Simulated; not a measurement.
# I6B2, a composed functional: a self-consistent calculation at fixed positions

Program: an electronic-structure code (development build), plane waves with its own PAW datasets. The cell matches entry 4331445 of the Crystallography Open Database, at 1.013 times its volume per atom.

## Input

Lengths are in Å, energies in eV and positions fractional. Keys for the starting density, mixing and convergence are left out.

```yaml
crystal:
  lattice:
    - [7.03095403, 0.0, 0.0]
    - [-3.51547702, 6.08898699, 0.0]
    - [0.0, 0.0, 7.49298815]
  atoms:
    - { symbol: I, position: [0.03, 0.37, 0.25] }
    - { symbol: I, position: [0.66, 0.03, 0.75] }
    - { symbol: I, position: [0.63, 0.66, 0.25] }
    - { symbol: I, position: [0.97, 0.63, 0.75] }
    - { symbol: I, position: [0.34, 0.97, 0.25] }
    - { symbol: I, position: [0.37, 0.34, 0.75] }
    - { symbol: B, position: [0.3333, 0.6667, 0.25] }
    - { symbol: B, position: [0.6666, 0.3333, 0.75] }
kpoints:
  mp_grid: { grid: [3, 3, 3], shift: [0.0, 0.0, 0.0] }
magnetization:
  spin_polarized: false
scf:
  occupations: { method: fermi_dirac, width: 0.0217 }
  lower_state_search: "off"
hamiltonian:
  pseudopotentials: { kind: paw }
  xc:
    exchange: { pbe: { weight: 1.0, kappa: 0.572, mu: 0.1184 } }
    correlation: lda
basis:
  ecutwfc: 420
```

## Result

- Free energy: -45165.7752 eV per cell, -5645.7219 eV per atom (its zero depends on the PAW datasets)
- Energy extrapolated to zero smearing: -45165.7752 eV per cell
- Valence electrons: 108
- k-points at the start of the run: 10
- Spin: not polarised

Electrons near each atom are the smooth valence density's integral over a sphere (radii in Å: I 1.40, B 1.15). The spheres may overlap, only waves up to 11 Å⁻¹ are summed, and the values aren't ionic charges.

| Atom | Electrons |
|---|---|
| I 1 | 15.17 |
| I 2 | 15.17 |
| I 3 | 15.17 |
| I 4 | 15.17 |
| I 5 | 15.17 |
| I 6 | 15.17 |
| B 7 | 2.87 |
| B 8 | 2.87 |

Long-wave Fourier components of the smooth valence density, as its integral over the cell times exp(-iG·r), in electrons:

| h k l | d, Å | Re | Im |
|---|---|---|---|
| 0 1 0 | 6.089 | -9.34 | 0.00 |
| 1 -1 0 | 6.089 | -9.34 | 0.00 |
| 1 0 0 | 6.089 | -9.34 | 0.00 |
| 0 1 1 | 4.726 | 11.7 | 0.00 |
| 0 1 -1 | 4.726 | -11.7 | 0.00 |
| 1 -1 1 | 4.726 | 11.7 | 0.00 |
| 1 -1 -1 | 4.726 | -11.7 | 0.00 |
| 1 0 1 | 4.726 | -11.7 | 0.00 |
| 1 0 -1 | 4.726 | 11.7 | 0.00 |
| 0 0 2 | 3.747 | -74.8 | 0.00 |
| 1 -2 0 | 3.515 | -29.4 | 0.00 |
| 1 1 0 | 3.515 | -29.4 | 0.00 |
| 2 -1 0 | 3.515 | -29.4 | 0.00 |
| 0 1 2 | 3.191 | 6.52 | 0.00 |

This state isn't known to be the ground state.
